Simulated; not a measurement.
# Er2Sb4Cu2, PBE +U: a self-consistent calculation at fixed positions

Program: an electronic-structure code (development build), plane waves with its own PAW datasets. The cell is a known structure type with other elements put in, then strained and with its atoms displaced. It was generated, and needn't be a real material.

## Input

Lengths are in Å, energies in eV and positions fractional. Keys for the starting density, mixing and convergence are left out.

```yaml
crystal:
  lattice:
    - [4.269612, 0.042523, 0.050767]
    - [0.042523, 4.089527, -0.022448]
    - [0.128749, -0.056931, 10.558109]
  atoms:
    - { symbol: Er, position: [0.265926, 0.237289, 0.256149] }
    - { symbol: Er, position: [0.754408, 0.752472, 0.777918] }
    - { symbol: Sb, position: [0.716619, 0.272694, 0.981298] }
    - { symbol: Sb, position: [0.255937, 0.760012, 0.009901] }
    - { symbol: Sb, position: [0.740136, 0.736198, 0.329177] }
    - { symbol: Sb, position: [0.264603, 0.274888, 0.659117] }
    - { symbol: Cu, position: [0.742985, 0.253779, 0.506189] }
    - { symbol: Cu, position: [0.240539, 0.744475, 0.514307] }
kpoints:
  mp_grid: { grid: [4, 5, 2], shift: [0.0, 0.0, 0.5] }
magnetization:
  spin_polarized: true
scf:
  occupations: { method: fermi_dirac }
hamiltonian:
  pseudopotentials: { kind: paw }
  xc: pbe
  hubbard:
    projectors: all-electron-ortho-atomic
    sites:
      - { species: Cu, l: d, u: 6.39, j: 0.51 }
      - { species: Er, l: f, u: 3.74, j: 0.76 }
basis:
  ecutwfc: 420
```

## Result

- Free energy: -63366.3914 eV per cell, -7920.7989 eV per atom (its zero depends on the PAW datasets)
- Energy extrapolated to zero smearing: -63366.3278 eV per cell
- Valence electrons: 142
- k-points at the start of the run: 20
- Spin: collinear
- Total spin moment of the cell: about 5.8 μB

Electrons near each atom are the smooth valence density's integral over a sphere (radii in Å: Er 1.40, Sb 1.40, Cu 1.40). The spheres may overlap, only waves up to 11 Å⁻¹ are summed, and the values aren't ionic charges. The spin moments are the program's own, from other spheres that don't overlap.

| Atom | Electrons | Spin moment, μB |
|---|---|---|
| Er 1 | 19.82 | 2.84 |
| Er 2 | 19.86 | 2.88 |
| Sb 3 | 13.25 | -0.01 |
| Sb 4 | 13.20 | -0.01 |
| Sb 5 | 13.24 | -0.01 |
| Sb 6 | 13.33 | 0.00 |
| Cu 7 | 18.49 | 0.00 |
| Cu 8 | 18.54 | 0.00 |

Long-wave Fourier components of the smooth valence density, as its integral over the cell times exp(-iG·r), in electrons:

| h k l | d, Å | Re | Im |
|---|---|---|---|
| 0 0 1 | 10.555 | -20.3 | 2.33 |
| 0 0 2 | 5.278 | 10.4 | 3.90 |
| 1 0 0 | 4.268 | -5.50 | -0.06 |
| 0 1 0 | 4.089 | -2.89 | 0.26 |
| 1 0 1 | 3.990 | -17.5 | 5.65 |
| 1 0 -1 | 3.924 | 13.7 | 2.19 |
| 0 1 -1 | 3.827 | 14.8 | 6.28 |
| 0 1 1 | 3.798 | -11.9 | 2.38 |
| 0 0 3 | 3.518 | 2.45 | 11.9 |
| 1 0 2 | 3.359 | -26.3 | -0.80 |
| 1 0 -2 | 3.280 | 25.3 | -0.37 |
| 0 1 -2 | 3.250 | 13.6 | -0.89 |
| 0 1 2 | 3.215 | -17.4 | 0.21 |
| 1 1 0 | 2.983 | 0.85 | 3.15 |

This state isn't known to be the ground state. An open f shell has many self-consistent states, and a run often ends in a higher one.
